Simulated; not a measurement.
# F15Mo5, PBE: a self-consistent calculation at fixed positions

Program: an electronic-structure code (development build), plane waves with its own PAW datasets. The cell is a slab in vacuum. It was generated, and needn't be a real material.

## Input

Lengths are in Å, energies in eV and positions fractional. Keys for the starting density, mixing and convergence are left out.

```yaml
crystal:
  lattice:
    - [3.977212, 0.0, 0.0]
    - [0.226876, 4.034095, 0.0]
    - [0.0, 0.0, 35.88297826]
  atoms:
    - { symbol: F, position: [0.017736, 0.491093, 0.25261482] }
    - { symbol: F, position: [0.084356, 0.502563, 0.36984678] }
    - { symbol: F, position: [0.100319, 0.41724, 0.47384312] }
    - { symbol: F, position: [0.21971, 0.368309, 0.5822149] }
    - { symbol: F, position: [0.291421, 0.385209, 0.70071002] }
    - { symbol: F, position: [0.047933, 0.982633, 0.31057539] }
    - { symbol: F, position: [0.175416, 0.902206, 0.41726899] }
    - { symbol: F, position: [0.207425, 0.898602, 0.53160727] }
    - { symbol: F, position: [0.243076, 0.91353, 0.64169011] }
    - { symbol: F, position: [0.286877, 0.823367, 0.74738518] }
    - { symbol: F, position: [0.534468, 0.976884, 0.25898978] }
    - { symbol: F, position: [0.635974, 0.984841, 0.36613538] }
    - { symbol: F, position: [0.651967, 0.972585, 0.47768437] }
    - { symbol: F, position: [0.692356, 0.903846, 0.58551867] }
    - { symbol: F, position: [0.784799, 0.839059, 0.69889459] }
    - { symbol: Mo, position: [0.989061, 0.008673, 0.25490527] }
    - { symbol: Mo, position: [0.084376, 0.023916, 0.36476539] }
    - { symbol: Mo, position: [0.160444, 0.936936, 0.47757342] }
    - { symbol: Mo, position: [0.208939, 0.918742, 0.5897018] }
    - { symbol: Mo, position: [0.323069, 0.887895, 0.69591791] }
kpoints:
  mp_grid: { grid: [5, 5, 1], shift: [0.5, 0.5, 0.0] }
magnetization:
  spin_polarized: false
scf:
  occupations: { method: fermi_dirac }
hamiltonian:
  pseudopotentials: { kind: paw }
  xc: pbe
basis:
  ecutwfc: 420
```

## Result

- Free energy: -36899.8970 eV per cell, -1844.9948 eV per atom (its zero depends on the PAW datasets)
- Energy extrapolated to zero smearing: -36899.5225 eV per cell
- Valence electrons: 175
- k-points at the start of the run: 13
- Spin: not polarised

Electrons near each atom are the smooth valence density's integral over a sphere (radii in Å: F 0.96, Mo 1.40). The spheres may overlap, only waves up to 11 Å⁻¹ are summed, and the values aren't ionic charges.

| Atom | Electrons |
|---|---|
| F 1 | 6.75 |
| F 2 | 6.76 |
| F 3 | 6.75 |
| F 4 | 6.79 |
| F 5 | 6.74 |
| F 6 | 6.77 |
| F 7 | 6.74 |
| F 8 | 6.76 |
| F 9 | 6.82 |
| F 10 | 6.69 |
| F 11 | 6.80 |
| F 12 | 6.82 |
| F 13 | 6.77 |
| F 14 | 6.78 |
| F 15 | 6.79 |
| Mo 16 | 13.07 |
| Mo 17 | 13.32 |
| Mo 18 | 12.95 |
| Mo 19 | 13.35 |
| Mo 20 | 13.30 |

Long-wave Fourier components of the smooth valence density, as the integral over the cell of the density times exp(-iG·r), in electrons:

| h k l | d, Å | Re | Im |
|---|---|---|---|
| 0 0 1 | 35.883 | -100 | -7.97 |
| 0 0 2 | 17.942 | -16.7 | -2.80 |
| 0 0 3 | 11.961 | 31.3 | 7.57 |
| 0 0 4 | 8.971 | 16.7 | 6.65 |
| 0 0 5 | 7.177 | -15.9 | -6.76 |
| 0 0 6 | 5.981 | -18.5 | -15.4 |
| 0 0 7 | 5.126 | 9.91 | 10.2 |
| 0 0 8 | 4.485 | 24.4 | 40.6 |
| 0 1 0 | 4.034 | 67.8 | 28.5 |
| 0 1 1 | 4.009 | -56.3 | -23.4 |
| 0 1 -1 | 4.009 | -25.1 | -7.94 |
| 0 0 9 | 3.987 | -23.1 | -74.4 |
| 1 0 0 | 3.971 | 31.7 | -51.9 |
| 1 0 1 | 3.947 | -0.67 | 5.82 |

This state isn't known to be the ground state.
